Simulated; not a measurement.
# O4Sm4, PBE: a self-consistent calculation at fixed positions

Program: an electronic-structure code (development build), plane waves with its own PAW datasets. The cell is disordered. It was generated, and needn't be a real material.

## Input

Lengths are in Å, energies in eV and positions fractional. Keys for the starting density, mixing and convergence are left out.

```yaml
crystal:
  lattice:
    - [4.67712, -0.141054, -0.260145]
    - [-0.686196, 5.491645, -0.867362]
    - [-0.183247, -1.131181, 5.452753]
  atoms:
    - { symbol: O, position: [0.220643, 0.778196, 0.362551] }
    - { symbol: O, position: [0.876391, 0.631333, 0.188166] }
    - { symbol: O, position: [0.998344, 0.767058, 0.914483] }
    - { symbol: O, position: [0.751197, 0.342281, 0.181766] }
    - { symbol: Sm, position: [0.525045, 0.382107, 0.576729] }
    - { symbol: Sm, position: [0.221597, 0.36329, 0.050028] }
    - { symbol: Sm, position: [0.820485, 0.923577, 0.595505] }
    - { symbol: Sm, position: [0.515068, 0.904772, 0.068315] }
kpoints:
  mp_grid: { grid: [4, 4, 4], shift: [0.0, 0.0, 0.0] }
magnetization:
  spin_polarized: false
scf:
  occupations: { method: fermi_dirac }
  lower_state_search: "off"
hamiltonian:
  pseudopotentials: { kind: paw }
  xc: pbe
basis:
  ecutwfc: 420
```

## Result

- Free energy: -35228.2084 eV per cell, -4403.5261 eV per atom (its zero depends on the PAW datasets)
- Energy extrapolated to zero smearing: -35227.0678 eV per cell
- Valence electrons: 88
- k-points at the start of the run: 36
- Spin: not polarised

Electrons near each atom are the smooth valence density's integral over a sphere (radii in Å: O 0.95, Sm 1.40). The spheres may overlap, only waves up to 11 Å⁻¹ are summed, and the values aren't ionic charges.

| Atom | Electrons |
|---|---|
| O 1 | 5.56 |
| O 2 | 5.58 |
| O 3 | 5.54 |
| O 4 | 5.62 |
| Sm 5 | 13.92 |
| Sm 6 | 13.97 |
| Sm 7 | 13.95 |
| Sm 8 | 13.96 |

Long-wave Fourier components of the smooth valence density, as its integral over the cell times exp(-iG·r), in electrons:

| h k l | d, Å | Re | Im |
|---|---|---|---|
| 0 0 1 | 5.175 | 7.31 | -7.40 |
| 0 1 0 | 5.166 | -0.95 | 5.15 |
| 1 0 0 | 4.592 | -6.35 | 5.77 |
| 0 1 -1 | 4.581 | -3.46 | -4.73 |
| 1 -1 0 | 3.795 | 5.42 | -1.24 |
| 1 0 -1 | 3.703 | 7.68 | -11.7 |
| 1 -1 1 | 3.306 | -11.0 | 23.9 |
| 1 0 1 | 3.217 | -1.50 | -9.85 |
| 1 1 -1 | 3.183 | -11.8 | -15.2 |
| 1 1 0 | 3.157 | -4.30 | 16.7 |
| 0 1 1 | 3.131 | -0.80 | 5.58 |
| 1 -1 -1 | 2.862 | -8.54 | -6.41 |
| 0 1 -2 | 2.747 | 12.2 | -3.22 |
| 0 2 -1 | 2.743 | -3.17 | -3.07 |

This state isn't known to be the ground state.
